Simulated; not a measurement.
# Hg2Ag2V2O8F, r2SCAN: a self-consistent calculation at fixed positions

Program: an electronic-structure code (development build), plane waves with its own PAW datasets. The cell is a crystal's, with a point defect. It was generated, and needn't be a real material.

## Input

Lengths are in Å, energies in eV and positions fractional. Keys for the starting density, mixing and convergence are left out.

```yaml
crystal:
  lattice:
    - [-0.008001, 5.744065, -0.026432]
    - [5.135635, -2.879169, 0.018389]
    - [0.577247, 0.032853, -7.348397]
  atoms:
    - { symbol: Hg, position: [0.992912, 0.995607, 0.501202] }
    - { symbol: Hg, position: [0.99694, 0.994662, 0.002973] }
    - { symbol: Ag, position: [0.644139, 0.281031, 0.245879] }
    - { symbol: Ag, position: [0.362709, 0.720951, 0.757801] }
    - { symbol: V, position: [0.679494, 0.373285, 0.754252] }
    - { symbol: V, position: [0.319905, 0.622494, 0.239294] }
    - { symbol: O, position: [0.34848, 0.279927, 0.769143] }
    - { symbol: O, position: [0.066775, 0.716126, 0.229637] }
    - { symbol: O, position: [0.922789, 0.735517, 0.743197] }
    - { symbol: O, position: [0.172721, 0.257052, 0.253693] }
    - { symbol: O, position: [0.504905, 0.761749, 0.44299] }
    - { symbol: O, position: [0.752827, 0.245567, 0.558286] }
    - { symbol: O, position: [0.778268, 0.234726, 0.951996] }
    - { symbol: O, position: [0.528561, 0.750058, 0.048896] }
    - { symbol: F, position: [0.516317, 0.487778, 0.487362] }
kpoints:
  mp_grid: { grid: [4, 4, 3], shift: [0.0, 0.0, 0.0] }
magnetization:
  spin_polarized: false
scf:
  occupations: { method: gaussian, width: 0.0103 }
  lower_state_search: "off"
hamiltonian:
  pseudopotentials: { kind: paw }
  xc: r2scan
total_charge: -1
basis:
  ecutwfc: 500
```

## Result

- Free energy: -54040.4218 eV per cell, -3602.6948 eV per atom (its zero depends on the PAW datasets)
- Energy extrapolated to zero smearing: -54040.4218 eV per cell
- Valence electrons: 160
- k-points at the start of the run: 26
- Spin: not polarised

Electrons near each atom are the smooth valence density's integral over a sphere (radii in Å: Hg 1.40, Ag 1.40, V 1.40, O 0.95, F 0.96). The spheres may overlap, only waves up to 11 Å⁻¹ are summed, and the values aren't ionic charges.

| Atom | Electrons |
|---|---|
| Hg 1 | 18.46 |
| Hg 2 | 18.41 |
| Ag 3 | 17.85 |
| Ag 4 | 17.84 |
| V 5 | 13.72 |
| V 6 | 13.78 |
| O 7 | 5.69 |
| O 8 | 5.63 |
| O 9 | 5.64 |
| O 10 | 5.65 |
| O 11 | 5.61 |
| O 12 | 5.61 |
| O 13 | 5.62 |
| O 14 | 5.70 |
| F 15 | 6.74 |

Long-wave Fourier components of the smooth valence density, as its integral over the cell times exp(-iG·r), in electrons:

| h k l | d, Å | Re | Im |
|---|---|---|---|
| 0 0 1 | 7.349 | -3.04 | -0.75 |
| 0 1 0 | 5.116 | 3.81 | 0.20 |
| 1 -1 0 | 5.016 | 10.0 | 2.77 |
| 1 0 0 | 5.001 | -3.41 | 5.16 |
| 0 1 1 | 4.360 | -4.40 | 1.83 |
| 1 0 1 | 4.226 | 3.47 | -3.76 |
| 1 -1 -1 | 4.202 | -9.34 | 0.61 |
| 1 -1 1 | 4.087 | -2.53 | 3.05 |
| 0 1 -1 | 4.054 | 14.2 | 0.56 |
| 1 0 -1 | 4.049 | 7.98 | 0.42 |
| 0 0 2 | 3.674 | -16.3 | -0.33 |
| 0 1 2 | 3.100 | 41.1 | -0.08 |
| 1 0 2 | 3.028 | 30.8 | 12.4 |
| 1 -1 -2 | 3.007 | 40.3 | 12.4 |

This state isn't known to be the ground state.
